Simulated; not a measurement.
# KBr, a composed functional: a self-consistent calculation at fixed positions

Program: an electronic-structure code (development build), plane waves with its own PAW datasets. The cell is a known structure type with other elements put in, at an estimated volume. It was generated, and needn't be a real material.

## Input

Lengths are in Å, energies in eV and positions fractional. Keys for the starting density, mixing and convergence are left out.

```yaml
crystal:
  lattice:
    - [0.0, 3.39945, 3.39945]
    - [3.39945, 0.0, 3.39945]
    - [3.39945, 3.39945, 0.0]
  atoms:
    - { symbol: K, position: [0.0, 0.0, 0.0] }
    - { symbol: Br, position: [0.5, 0.5, 0.5] }
kpoints:
  mp_grid: { grid: [5, 5, 5], shift: [0.0, 0.0, 0.0] }
magnetization:
  spin_polarized: false
scf:
  occupations: { method: fermi_dirac, width: 0.081 }
  lower_state_search: "off"
hamiltonian:
  pseudopotentials: { kind: paw }
  xc:
    exchange: { pbe: { weight: 1.0, kappa: 0.861, mu: 0.1226 } }
    correlation: pbe
basis:
  ecutwfc: 420
```

## Result

- Free energy: -4245.7569 eV per cell, -2122.8784 eV per atom (its zero depends on the PAW datasets)
- Energy extrapolated to zero smearing: -4245.7569 eV per cell
- Valence electrons: 16
- k-points at the start of the run: 10
- Spin: not polarised

Electrons near each atom are the smooth valence density's integral over a sphere (radii in Å: K 1.40, Br 1.40). The spheres may overlap, only waves up to 11 Å⁻¹ are summed, and the values aren't ionic charges.

| Atom | Electrons |
|---|---|
| K 1 | 7.80 |
| Br 2 | 6.08 |

Long-wave Fourier components of the smooth valence density, as its integral over the cell times exp(-iG·r), in electrons:

| h k l | d, Å | Re | Im |
|---|---|---|---|
| 0 1 0 | 3.925 | 1.85 | 0.00 |
| 1 0 0 | 3.925 | 1.85 | 0.00 |
| 0 0 1 | 3.925 | 1.85 | 0.00 |
| 1 1 1 | 3.925 | 1.85 | 0.00 |
| 1 1 0 | 3.399 | 9.16 | 0.00 |
| 0 1 1 | 3.399 | 9.16 | 0.00 |
| 1 0 1 | 3.399 | 9.16 | 0.00 |
| 1 -1 0 | 2.404 | 5.58 | 0.00 |
| 0 1 -1 | 2.404 | 5.58 | 0.00 |
| 1 0 -1 | 2.404 | 5.58 | 0.00 |
| 1 2 1 | 2.404 | 5.58 | 0.00 |
| 2 1 1 | 2.404 | 5.58 | 0.00 |
| 1 1 2 | 2.404 | 5.58 | 0.00 |
| 0 2 1 | 2.050 | 2.27 | 0.00 |

This state isn't known to be the ground state.
